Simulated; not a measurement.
# PN2C3H9, r2SCAN: a self-consistent calculation at fixed positions

Program: an electronic-structure code (development build), plane waves with its own PAW datasets. The system is an isolated atom, molecule or cluster in a periodic box.

## Input

Lengths are in Å, energies in eV and positions fractional. Keys for the starting density, mixing and convergence are left out.

```yaml
crystal:
  lattice:
    - [13.505837, 0.0, 0.0]
    - [0.0, 13.800095, 0.0]
    - [0.0, 0.0, 14.492136]
  atoms:
    - { symbol: P, position: [0.5444357, 0.609831934, 0.514167172] }
    - { symbol: "N", position: [0.457835821, 0.550967142, 0.583690001] }
    - { symbol: C, position: [0.443731766, 0.447218914, 0.559904411] }
    - { symbol: C, position: [0.440857598, 0.438093971, 0.453934548] }
    - { symbol: C, position: [0.548520673, 0.451731797, 0.414940077] }
    - { symbol: "N", position: [0.610366118, 0.503334143, 0.472477283] }
    - { symbol: H, position: [0.60836693, 0.634013938, 0.585634129] }
    - { symbol: H, position: [0.484168382, 0.54758521, 0.651490817] }
    - { symbol: H, position: [0.504596608, 0.405110188, 0.585819786] }
    - { symbol: H, position: [0.37395996, 0.423387792, 0.585425021] }
    - { symbol: H, position: [0.414714112, 0.365986062, 0.434287407] }
    - { symbol: H, position: [0.394214946, 0.491446503, 0.425348666] }
    - { symbol: H, position: [0.539256011, 0.486246486, 0.348509183] }
    - { symbol: H, position: [0.577870092, 0.379507014, 0.40102674] }
    - { symbol: H, position: [0.62604004, 0.462872566, 0.53102915] }
kpoints:
  mp_grid: { grid: [1, 1, 1], shift: [0.0, 0.0, 0.0] }
magnetization:
  spin_polarized: false
scf:
  occupations: { method: fixed }
  lower_state_search: "off"
hamiltonian:
  pseudopotentials: { kind: paw }
  xc: r2scan
basis:
  ecutwfc: 500
```

## Result

- Free energy: -2427.7912 eV per cell, -161.8527 eV per atom (its zero depends on the PAW datasets)
- Valence electrons: 36
- k-points at the start of the run: 1
- Spin: not polarised

Electrons near each atom are the smooth valence density's integral over a sphere (radii in Å: P 1.39, N 1.02, C 1.06, H 0.66). The spheres may overlap, only waves up to 11 Å⁻¹ are summed, and the values aren't ionic charges.

| Atom | Electrons |
|---|---|
| P 1 | 5.47 |
| N 2 | 5.39 |
| C 3 | 4.73 |
| C 4 | 4.67 |
| C 5 | 4.89 |
| N 6 | 5.47 |
| H 7 | 0.79 |
| H 8 | 0.92 |
| H 9 | 0.92 |
| H 10 | 0.92 |
| H 11 | 0.88 |
| H 12 | 0.93 |
| H 13 | 0.91 |
| H 14 | 0.89 |
| H 15 | 0.94 |

Long-wave Fourier components of the smooth valence density, as its integral over the cell times exp(-iG·r), in electrons:

| h k l | d, Å | Re | Im |
|---|---|---|---|
| 0 0 1 | 14.492 | -31.8 | 0.55 |
| 0 1 0 | 13.800 | -31.8 | -0.83 |
| 1 0 0 | 13.506 | -31.5 | 1.68 |
| 0 1 1 | 9.994 | 25.7 | 0.27 |
| 0 1 -1 | 9.994 | 30.4 | 1.01 |
| 1 0 1 | 9.880 | 29.5 | -2.35 |
| 1 0 -1 | 9.880 | 25.9 | -1.05 |
| 1 1 0 | 9.652 | 26.1 | -0.79 |
| 1 -1 0 | 9.652 | 29.4 | -2.09 |
| 1 1 1 | 8.034 | -22.5 | 1.13 |
| 1 1 -1 | 8.034 | -23.1 | 0.84 |
| 1 -1 1 | 8.034 | -29.9 | 2.84 |
| 1 -1 -1 | 8.034 | -22.1 | 1.12 |
| 0 0 2 | 7.246 | 21.4 | -0.84 |

This state isn't known to be the ground state.
